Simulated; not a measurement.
# Re2Na4F8, PBE: a self-consistent calculation at fixed positions

Program: an electronic-structure code (development build), plane waves with its own PAW datasets. The cell is a known structure type with other elements put in, then strained and with its atoms displaced. It was generated, and needn't be a real material.

## Input

Lengths are in Å, energies in eV and positions fractional. Keys for the starting density, mixing and convergence are left out.

```yaml
crystal:
  lattice:
    - [3.23662, -0.00379, -0.059656]
    - [-0.010809, 9.364894, 0.167786]
    - [-0.373115, 0.099736, 5.621084]
  atoms:
    - { symbol: Re, position: [0.001899, 0.004488, 0.008405] }
    - { symbol: Re, position: [0.039854, 0.491737, 0.50047] }
    - { symbol: Na, position: [0.474498, 0.186663, 0.419567] }
    - { symbol: Na, position: [0.514928, 0.688775, 0.089955] }
    - { symbol: Na, position: [0.548418, 0.821205, 0.577937] }
    - { symbol: Na, position: [0.545379, 0.319177, 0.916867] }
    - { symbol: F, position: [0.596558, 0.453323, 0.254371] }
    - { symbol: F, position: [0.454672, 0.931164, 0.227605] }
    - { symbol: F, position: [0.481984, 0.511795, 0.72377] }
    - { symbol: F, position: [0.568965, 0.035853, 0.803741] }
    - { symbol: F, position: [0.043004, 0.19862, 0.125832] }
    - { symbol: F, position: [0.984207, 0.706876, 0.343141] }
    - { symbol: F, position: [0.998744, 0.819694, 0.85908] }
    - { symbol: F, position: [0.02652, 0.313493, 0.636776] }
kpoints:
  mp_grid: { grid: [6, 2, 3], shift: [0.0, 0.0, 0.0] }
magnetization:
  spin_polarized: false
scf:
  occupations: { method: fermi_dirac }
  lower_state_search: "off"
hamiltonian:
  pseudopotentials: { kind: paw }
  xc: pbe
total_charge: 2
basis:
  ecutwfc: 420
```

## Result

- Free energy: -34164.7269 eV per cell, -2440.3376 eV per atom (its zero depends on the PAW datasets)
- Energy extrapolated to zero smearing: -34164.5226 eV per cell
- Valence electrons: 120
- k-points at the start of the run: 20
- Spin: not polarised

Electrons near each atom are the smooth valence density's integral over a sphere (radii in Å: Re 1.40, Na 1.40, F 0.96). The spheres may overlap, only waves up to 11 Å⁻¹ are summed, and the values aren't ionic charges.

| Atom | Electrons |
|---|---|
| Re 1 | 14.33 |
| Re 2 | 14.15 |
| Na 3 | 8.37 |
| Na 4 | 8.50 |
| Na 5 | 8.47 |
| Na 6 | 8.55 |
| F 7 | 6.73 |
| F 8 | 6.74 |
| F 9 | 6.80 |
| F 10 | 6.85 |
| F 11 | 6.76 |
| F 12 | 6.71 |
| F 13 | 6.76 |
| F 14 | 6.84 |

Long-wave Fourier components of the smooth valence density, as its integral over the cell times exp(-iG·r), in electrons:

| h k l | d, Å | Re | Im |
|---|---|---|---|
| 0 1 0 | 9.360 | 0.27 | -1.15 |
| 0 0 1 | 5.611 | 2.32 | -1.63 |
| 0 1 1 | 4.890 | 25.0 | -0.44 |
| 0 1 -1 | 4.739 | 18.5 | 0.37 |
| 0 2 0 | 4.680 | 3.89 | 8.55 |
| 0 2 1 | 3.659 | -10.4 | 1.55 |
| 0 2 -1 | 3.533 | 12.2 | -6.18 |
| 1 0 0 | 3.226 | -7.72 | 2.77 |
| 0 3 0 | 3.120 | -3.91 | -3.32 |
| 1 1 0 | 3.050 | -1.79 | -1.02 |
| 1 -1 0 | 3.049 | 3.37 | 0.20 |
| 1 0 -1 | 2.905 | 1.64 | 3.11 |
| 0 0 2 | 2.805 | 4.80 | -1.02 |
| 1 -1 -1 | 2.788 | 28.1 | -3.35 |

This state isn't known to be the ground state.
